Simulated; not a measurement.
# Ge2Ga2Se4, r2SCAN: a self-consistent calculation at fixed positions

Program: an electronic-structure code (development build), plane waves with its own PAW datasets. The cell is a known structure type with other elements put in, then strained and with its atoms displaced. It was generated, and needn't be a real material.

## Input

Lengths are in Å, energies in eV and positions fractional. Keys for the starting density, mixing and convergence are left out.

```yaml
crystal:
  lattice:
    - [-0.00458, 0.00676, 6.126812]
    - [3.773535, -3.797721, 3.056291]
    - [3.917919, 3.937524, -3.062038]
  atoms:
    - { symbol: Ge, position: [0.258996, 0.003646, 0.975305] }
    - { symbol: Ge, position: [0.731056, 0.019599, 0.967777] }
    - { symbol: Ga, position: [0.765275, 0.473336, 0.503292] }
    - { symbol: Ga, position: [0.240183, 0.51411, 0.507916] }
    - { symbol: Se, position: [0.606617, 0.495945, 0.783153] }
    - { symbol: Se, position: [0.141244, 0.200726, 0.510303] }
    - { symbol: Se, position: [0.364286, 0.499937, 0.19992] }
    - { symbol: Se, position: [0.832906, 0.80412, 0.430604] }
kpoints:
  mp_grid: { grid: [4, 4, 3], shift: [0.0, 0.0, 0.5] }
magnetization:
  spin_polarized: false
scf:
  occupations: { method: fermi_dirac }
  lower_state_search: "off"
hamiltonian:
  pseudopotentials: { kind: paw }
  xc: r2scan
basis:
  ecutwfc: 500
```

## Result

- Free energy: -38096.8472 eV per cell, -4762.1059 eV per atom (its zero depends on the PAW datasets)
- Energy extrapolated to zero smearing: -38096.7981 eV per cell
- Valence electrons: 118
- k-points at the start of the run: 26
- Spin: not polarised

Electrons near each atom are the smooth valence density's integral over a sphere (radii in Å: Ge 1.40, Ga 1.40, Se 1.40). The spheres may overlap, only waves up to 11 Å⁻¹ are summed, and the values aren't ionic charges.

| Atom | Electrons |
|---|---|
| Ge 1 | 12.36 |
| Ge 2 | 12.36 |
| Ga 3 | 12.80 |
| Ga 4 | 13.08 |
| Se 5 | 15.42 |
| Se 6 | 15.43 |
| Se 7 | 15.21 |
| Se 8 | 15.31 |

Long-wave Fourier components of the smooth valence density, as its integral over the cell times exp(-iG·r), in electrons:

| h k l | d, Å | Re | Im |
|---|---|---|---|
| 0 0 1 | 5.555 | -18.3 | 0.42 |
| 0 1 0 | 5.358 | -17.3 | -3.11 |
| 1 0 0 | 4.809 | -4.57 | -0.64 |
| 1 1 -1 | 4.798 | -3.43 | -1.87 |
| 1 0 -1 | 4.795 | -10.9 | 2.80 |
| 1 1 0 | 4.788 | 3.73 | 1.10 |
| 0 1 -1 | 3.869 | 21.0 | -0.96 |
| 0 1 1 | 3.844 | 33.7 | 1.71 |
| 2 1 -1 | 3.063 | 5.82 | 5.03 |
| 1 0 1 | 3.046 | -29.3 | -5.11 |
| 1 1 -2 | 3.042 | -24.0 | 0.96 |
| 1 0 -2 | 3.035 | 41.4 | -5.57 |
| 1 1 1 | 3.034 | 32.6 | 7.02 |
| 1 -1 0 | 2.981 | 30.1 | 3.17 |

This state isn't known to be the ground state.
